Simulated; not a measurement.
# Cu2C2O6, a composed functional: a self-consistent calculation at fixed positions

Program: an electronic-structure code (development build), plane waves with its own PAW datasets. The cell is a slab in vacuum. It was generated, and needn't be a real material.

## Input

Lengths are in Å, energies in eV and positions fractional. Keys for the starting density, mixing and convergence are left out.

```yaml
crystal:
  lattice:
    - [4.820313, 0.0, 0.0]
    - [-0.032748, -5.764535, 0.0]
    - [0.0, 0.0, 19.74120016]
  atoms:
    - { symbol: Cu, position: [0.059576, 0.956693, 0.4320682], spin: 1.0 }
    - { symbol: Cu, position: [0.558661, 0.468948, 0.43057159], spin: -1.0 }
    - { symbol: C, position: [0.065447, 0.536055, 0.52207215] }
    - { symbol: C, position: [0.563267, 0.039381, 0.51930304] }
    - { symbol: O, position: [0.316938, 0.54323, 0.52171513] }
    - { symbol: O, position: [0.925902, 0.452224, 0.56942841] }
    - { symbol: O, position: [0.921194, 0.631339, 0.47018852] }
    - { symbol: O, position: [0.294471, 0.045369, 0.519278] }
    - { symbol: O, position: [0.699967, 0.132948, 0.47131321] }
    - { symbol: O, position: [0.693751, 0.947123, 0.56837405] }
kpoints:
  mp_grid: { grid: [4, 3, 1], shift: [0.5, 0.0, 0.0] }
magnetization:
  spin_polarized: true
scf:
  occupations: { method: fermi_dirac, width: 0.0707 }
hamiltonian:
  pseudopotentials: { kind: paw }
  xc: { exchange: r2scan, correlation: pbe }
efield:
  axis: 3
  dipole_correction: true
basis:
  ecutwfc: 500
```

## Result

- Free energy: -17164.5879 eV per cell, -1716.4588 eV per atom (its zero depends on the PAW datasets)
- Energy extrapolated to zero smearing: -17164.5796 eV per cell
- Valence electrons: 82
- k-points at the start of the run: 6
- Spin: collinear
- Total spin moment of the cell: about -2.0 μB

Electrons near each atom are the smooth valence density's integral over a sphere (radii in Å: Cu 1.40, C 1.06, O 0.95). The spheres may overlap, only waves up to 11 Å⁻¹ are summed, and the values aren't ionic charges. The spin moments are the program's own, from other spheres that don't overlap.

| Atom | Electrons | Spin moment, μB |
|---|---|---|
| Cu 1 | 18.13 | -0.18 |
| Cu 2 | 18.06 | -0.16 |
| C 3 | 6.16 | 0.02 |
| C 4 | 6.00 | 0.02 |
| O 5 | 6.01 | -0.10 |
| O 6 | 5.82 | -0.32 |
| O 7 | 5.87 | -0.10 |
| O 8 | 5.88 | -0.13 |
| O 9 | 5.97 | -0.08 |
| O 10 | 5.77 | -0.35 |

Long-wave Fourier components of the smooth valence density, as its integral over the cell times exp(-iG·r), in electrons:

| h k l | d, Å | Re | Im |
|---|---|---|---|
| 0 0 1 | 19.741 | -76.4 | -10.2 |
| 0 0 2 | 9.871 | 61.0 | 18.2 |
| 0 0 3 | 6.580 | -39.2 | -22.3 |
| 0 1 0 | 5.764 | -0.45 | 1.30 |
| 0 1 1 | 5.533 | 0.77 | -1.06 |
| 0 1 -1 | 5.533 | -0.15 | -1.29 |
| 0 1 2 | 4.978 | -0.76 | 0.66 |
| 0 1 -2 | 4.978 | 0.89 | 0.96 |
| 0 0 4 | 4.935 | 15.7 | 22.0 |
| 1 0 0 | 4.820 | 2.29 | 4.92 |
| 1 0 1 | 4.683 | -2.38 | -3.77 |
| 1 0 -1 | 4.683 | -1.67 | -4.50 |
| 0 1 3 | 4.336 | 0.48 | -0.23 |
| 0 1 -3 | 4.336 | -1.58 | -0.34 |

This state isn't known to be the ground state.
